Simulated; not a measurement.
# Br3Rb2, PBE with spin-orbit coupling: a self-consistent calculation at fixed positions

Program: an electronic-structure code (development build), plane waves with its own PAW datasets. The cell is a known structure type with other elements put in, then strained and with its atoms displaced. It was generated, and needn't be a real material.

## Input

Lengths are in Å, energies in eV and positions fractional. Keys for the starting density, mixing and convergence are left out.

```yaml
crystal:
  lattice:
    - [0.05025, 6.331603, -0.131459]
    - [5.599446, 0.044175, 0.002126]
    - [2.822667, 3.306467, -5.649094]
  atoms:
    - { symbol: Br, position: [0.015903, 0.991255, 0.996196] }
    - { symbol: Br, position: [0.218322, 0.475289, 0.040991] }
    - { symbol: Br, position: [0.70512, 0.52364, 0.98585] }
    - { symbol: Rb, position: [0.685168, 0.140188, 0.61264] }
    - { symbol: Rb, position: [0.282889, 0.773484, 0.458512] }
kpoints:
  mp_grid: { grid: [4, 4, 3], shift: [0.0, 0.0, 0.0] }
magnetization:
  noncollinear: true
  spin_orbit: true
scf:
  occupations: { method: fermi_dirac }
hamiltonian:
  pseudopotentials: { kind: paw_fr }
  xc: pbe
basis:
  ecutwfc: 420
```

## Result

- Free energy: -14891.4581 eV per cell, -2978.2916 eV per atom (its zero depends on the PAW datasets)
- Energy extrapolated to zero smearing: -14891.4031 eV per cell
- Valence electrons: 39
- k-points at the start of the run: 26
- Spin: spinor wavefunctions, with every site's spin moment under 0.01 μB

Electrons near each atom are the smooth valence density's integral over a sphere (radii in Å: Br 1.40, Rb 1.40). The spheres may overlap, only waves up to 11 Å⁻¹ are summed, and the values aren't ionic charges.

| Atom | Electrons |
|---|---|
| Br 1 | 6.01 |
| Br 2 | 5.99 |
| Br 3 | 6.00 |
| Rb 4 | 7.43 |
| Rb 5 | 7.43 |

Long-wave Fourier components of the smooth valence density, as its integral over the cell times exp(-iG·r), in electrons:

| h k l | d, Å | Re | Im |
|---|---|---|---|
| 1 0 1 | 5.606 | 0.84 | -0.47 |
| 0 0 1 | 5.581 | 4.92 | 1.90 |
| 1 0 0 | 5.407 | 1.05 | -1.04 |
| 0 1 0 | 5.007 | 0.02 | 1.63 |
| 0 1 1 | 5.002 | -4.29 | 1.31 |
| 1 1 1 | 4.226 | -5.97 | -1.71 |
| 1 -1 0 | 4.160 | -5.05 | 1.65 |
| 1 1 2 | 3.414 | 14.7 | -0.58 |
| 1 -1 1 | 3.382 | 13.3 | -3.12 |
| 1 1 0 | 3.326 | 9.26 | 2.18 |
| 1 -1 -1 | 3.291 | 12.1 | -0.12 |
| 1 0 2 | 3.268 | 6.10 | -2.24 |
| 2 0 1 | 3.163 | 6.22 | -3.15 |
| 1 0 -1 | 3.150 | 9.77 | 1.89 |

This state isn't known to be the ground state.
